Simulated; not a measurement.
# Fe6Li2Nd2, PBE +U: a self-consistent calculation at fixed positions

Program: an electronic-structure code (development build), plane waves with its own PAW datasets. The cell is a known structure type with other elements put in, at an estimated volume. It was generated, and needn't be a real material.

## Input

Lengths are in Å, energies in eV and positions fractional. Keys for the starting density, mixing and convergence are left out.

```yaml
crystal:
  lattice:
    - [4.01111726, 0.0, 4.01111726]
    - [0.0, 4.01111726, 0.0]
    - [4.01111726, 0.0, -4.01111726]
  atoms:
    - { symbol: Fe, position: [0.25, 0.0, 0.25] }
    - { symbol: Fe, position: [0.75, 0.0, 0.75] }
    - { symbol: Fe, position: [0.0, 0.5, 0.0] }
    - { symbol: Fe, position: [0.5, 0.5, 0.5] }
    - { symbol: Fe, position: [0.25, 0.0, 0.75] }
    - { symbol: Fe, position: [0.75, 0.0, 0.25] }
    - { symbol: Li, position: [0.0, 0.0, 0.0] }
    - { symbol: Li, position: [0.5, 0.0, 0.5] }
    - { symbol: Nd, position: [0.0, 0.5, 0.5] }
    - { symbol: Nd, position: [0.5, 0.5, 0.0] }
kpoints:
  mp_grid: { grid: [3, 5, 3], shift: [0.5, 0.5, 0.5] }
magnetization:
  spin_polarized: true
scf:
  occupations: { method: fermi_dirac }
hamiltonian:
  pseudopotentials: { kind: paw }
  xc: pbe
  hubbard:
    projectors: all-electron-ortho-atomic
    sites:
      - { species: Fe, l: d, u_eff: 3.21 }
      - { species: Nd, l: f, u_eff: 5.66 }
basis:
  ecutwfc: 420
```

## Result

- Free energy: -41931.1834 eV per cell, -4193.1183 eV per atom (its zero depends on the PAW datasets)
- Energy extrapolated to zero smearing: -41931.1232 eV per cell
- Valence electrons: 130
- k-points at the start of the run: 23 (the crystal's symmetry wasn't imposed)
- Spin: collinear
- Total spin moment of the cell: about 1.7 μB

Electrons near each atom are the smooth valence density's integral over a sphere (radii in Å: Fe 1.40, Li 1.40, Nd 1.40). The spheres may overlap, only waves up to 11 Å⁻¹ are summed, and the values aren't ionic charges. The spin moments are the program's own, from other spheres that don't overlap.

| Atom | Electrons | Spin moment, μB |
|---|---|---|
| Fe 1 | 15.78 | -2.18 |
| Fe 2 | 15.78 | 2.25 |
| Fe 3 | 15.82 | 2.02 |
| Fe 4 | 15.82 | 2.02 |
| Fe 5 | 15.76 | 2.31 |
| Fe 6 | 15.76 | 2.31 |
| Li 7 | 5.81 | -0.04 |
| Li 8 | 5.81 | -0.04 |
| Nd 9 | 11.83 | -3.24 |
| Nd 10 | 11.83 | -3.24 |

Long-wave Fourier components of the smooth valence density, as its integral over the cell times exp(-iG·r), in electrons:

| h k l | d, Å | Re | Im |
|---|---|---|---|
| 0 1 0 | 4.011 | 13.0 | 0.00 |
| 1 0 1 | 4.011 | 13.1 | 0.00 |
| 1 0 -1 | 4.011 | 13.2 | 0.00 |
| 0 1 1 | 3.275 | 0.00 | 0.06 |
| 0 1 -1 | 3.275 | 0.00 | 0.08 |
| 1 1 0 | 3.275 | 0.00 | -0.08 |
| 1 -1 0 | 3.275 | 0.00 | 0.06 |
| 0 0 2 | 2.836 | -6.16 | 0.00 |
| 1 1 1 | 2.836 | -6.37 | 0.00 |
| 1 1 -1 | 2.836 | -6.44 | 0.00 |
| 1 -1 1 | 2.836 | -6.37 | 0.00 |
| 1 -1 -1 | 2.836 | -6.31 | 0.00 |
| 2 0 0 | 2.836 | -6.16 | 0.00 |
| 1 0 -2 | 2.537 | 0.00 | 0.02 |

This state isn't known to be the ground state. An open f shell has many self-consistent states, and a run often ends in a higher one.
